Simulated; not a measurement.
# PbGeS4Li2, r2SCAN: a self-consistent calculation at fixed positions

Program: an electronic-structure code (development build), plane waves with its own PAW datasets. The cell is strained, with displaced atoms. It was generated, and needn't be a real material.

## Input

Lengths are in Å, energies in eV and positions fractional. Keys for the starting density, mixing and convergence are left out.

```yaml
crystal:
  lattice:
    - [-3.37815, 3.445796, 3.792065]
    - [3.439828, -3.509637, 3.897561]
    - [3.288126, 3.419612, -3.845722]
  atoms:
    - { symbol: Pb, position: [0.992676, 0.987957, 0.992056] }
    - { symbol: Ge, position: [0.498577, 0.497779, 0.996135] }
    - { symbol: S, position: [0.461779, 0.450134, 0.586447] }
    - { symbol: S, position: [0.533427, 0.146447, 0.992046] }
    - { symbol: S, position: [0.866673, 0.865296, 0.41114] }
    - { symbol: S, position: [0.13286, 0.532906, 0.997958] }
    - { symbol: Li, position: [0.751432, 0.260058, 0.502542] }
    - { symbol: Li, position: [0.247956, 0.743275, 0.502089] }
kpoints:
  mp_grid: { grid: [4, 4, 4], shift: [0.5, 0.5, 0.0] }
magnetization:
  spin_polarized: false
scf:
  occupations: { method: fermi_dirac }
  lower_state_search: "off"
hamiltonian:
  pseudopotentials: { kind: paw }
  xc: r2scan
total_charge: -1
basis:
  ecutwfc: 500
```

## Result

- Free energy: -20257.7972 eV per cell, -2532.2247 eV per atom (its zero depends on the PAW datasets)
- Energy extrapolated to zero smearing: -20257.7443 eV per cell
- Valence electrons: 59
- k-points at the start of the run: 32
- Spin: not polarised

Electrons near each atom are the smooth valence density's integral over a sphere (radii in Å: Pb 1.40, Ge 1.40, S 1.32, Li 1.40). The spheres may overlap, only waves up to 11 Å⁻¹ are summed, and the values aren't ionic charges.

| Atom | Electrons |
|---|---|
| Pb 1 | 11.86 |
| Ge 2 | 13.19 |
| S 3 | 5.38 |
| S 4 | 5.39 |
| S 5 | 5.36 |
| S 6 | 5.37 |
| Li 7 | 2.70 |
| Li 8 | 2.67 |

Long-wave Fourier components of the smooth valence density, as its integral over the cell times exp(-iG·r), in electrons:

| h k l | d, Å | Re | Im |
|---|---|---|---|
| 0 1 -1 | 5.160 | -4.15 | -0.22 |
| 0 1 0 | 5.101 | -4.39 | -0.04 |
| 1 0 0 | 5.080 | -3.84 | 0.27 |
| 1 0 -1 | 5.024 | -3.65 | -0.15 |
| 1 -1 0 | 4.868 | 19.7 | -1.09 |
| 0 0 1 | 4.742 | 18.8 | 1.09 |
| 1 1 -1 | 3.844 | 9.22 | 0.64 |
| 1 -1 1 | 3.432 | 12.0 | 0.18 |
| 1 -1 -1 | 3.363 | 11.6 | -0.61 |
| 0 2 -1 | 3.050 | 20.3 | -8.01 |
| 1 1 -2 | 2.986 | 20.6 | 8.88 |
| 1 1 0 | 2.986 | 20.1 | 9.78 |
| 2 0 -1 | 2.985 | 20.2 | -8.15 |
| 1 -2 1 | 2.888 | -0.85 | -5.27 |

This state isn't known to be the ground state.
